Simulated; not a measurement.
# Fe2Cr4S8, r2SCAN: a self-consistent calculation at fixed positions

Program: an electronic-structure code (development build), plane waves with its own PAW datasets. The cell is strained, with displaced atoms. It was generated, and needn't be a real material.

## Input

Lengths are in Å, energies in eV and positions fractional. Keys for the starting density, mixing and convergence are left out.

```yaml
crystal:
  lattice:
    - [-0.085849, 5.103856, 5.309546]
    - [4.91341, 0.10575, 5.117946]
    - [5.029244, 5.02809, -0.010084]
  atoms:
    - { symbol: Fe, position: [0.000983, 0.012771, 0.997264] }
    - { symbol: Fe, position: [0.235216, 0.255938, 0.24926] }
    - { symbol: Cr, position: [0.613134, 0.626164, 0.629639] }
    - { symbol: Cr, position: [0.116497, 0.620096, 0.629477] }
    - { symbol: Cr, position: [0.618333, 0.629897, 0.125772] }
    - { symbol: Cr, position: [0.619963, 0.115418, 0.637855] }
    - { symbol: S, position: [0.37599, 0.383417, 0.390047] }
    - { symbol: S, position: [0.404131, 0.865597, 0.861095] }
    - { symbol: S, position: [0.375181, 0.38873, 0.842532] }
    - { symbol: S, position: [0.86315, 0.414969, 0.853247] }
    - { symbol: S, position: [0.849445, 0.388055, 0.382342] }
    - { symbol: S, position: [0.871108, 0.866328, 0.876138] }
    - { symbol: S, position: [0.371547, 0.852831, 0.39076] }
    - { symbol: S, position: [0.866538, 0.862198, 0.412972] }
kpoints:
  mp_grid: { grid: [3, 3, 3], shift: [0.0, 0.5, 0.0] }
magnetization:
  spin_polarized: false
scf:
  occupations: { method: fermi_dirac }
  lower_state_search: "off"
hamiltonian:
  pseudopotentials: { kind: paw }
  xc: r2scan
basis:
  ecutwfc: 500
```

## Result

- Free energy: -29749.7153 eV per cell, -2124.9797 eV per atom (its zero depends on the PAW datasets)
- Energy extrapolated to zero smearing: -29749.2787 eV per cell
- Valence electrons: 136
- k-points at the start of the run: 14
- Spin: not polarised

Electrons near each atom are the smooth valence density's integral over a sphere (radii in Å: Fe 1.40, Cr 1.40, S 1.32). The spheres may overlap, only waves up to 11 Å⁻¹ are summed, and the values aren't ionic charges.

| Atom | Electrons |
|---|---|
| Fe 1 | 15.44 |
| Fe 2 | 15.48 |
| Cr 3 | 13.32 |
| Cr 4 | 13.38 |
| Cr 5 | 13.19 |
| Cr 6 | 13.26 |
| S 7 | 5.35 |
| S 8 | 5.42 |
| S 9 | 5.41 |
| S 10 | 5.44 |
| S 11 | 5.37 |
| S 12 | 5.35 |
| S 13 | 5.39 |
| S 14 | 5.38 |

Long-wave Fourier components of the smooth valence density, as its integral over the cell times exp(-iG·r), in electrons:

| h k l | d, Å | Re | Im |
|---|---|---|---|
| 1 0 0 | 5.996 | -4.16 | 3.83 |
| 0 0 1 | 5.883 | -4.84 | 7.48 |
| 1 1 1 | 5.867 | -5.73 | -6.40 |
| 0 1 0 | 5.708 | -5.59 | 5.21 |
| 1 1 0 | 5.213 | -1.78 | -1.95 |
| 0 1 1 | 5.011 | 0.10 | -0.46 |
| 1 0 1 | 5.011 | -0.79 | -1.05 |
| 1 0 -1 | 3.686 | 25.3 | 2.29 |
| 2 1 1 | 3.679 | 25.1 | 0.56 |
| 1 1 2 | 3.556 | 25.1 | 0.66 |
| 0 1 -1 | 3.550 | 25.3 | -1.56 |
| 1 2 1 | 3.543 | 24.8 | -1.46 |
| 1 -1 0 | 3.531 | 24.8 | 3.75 |
| 2 1 0 | 3.186 | 21.9 | 25.1 |

This state isn't known to be the ground state.
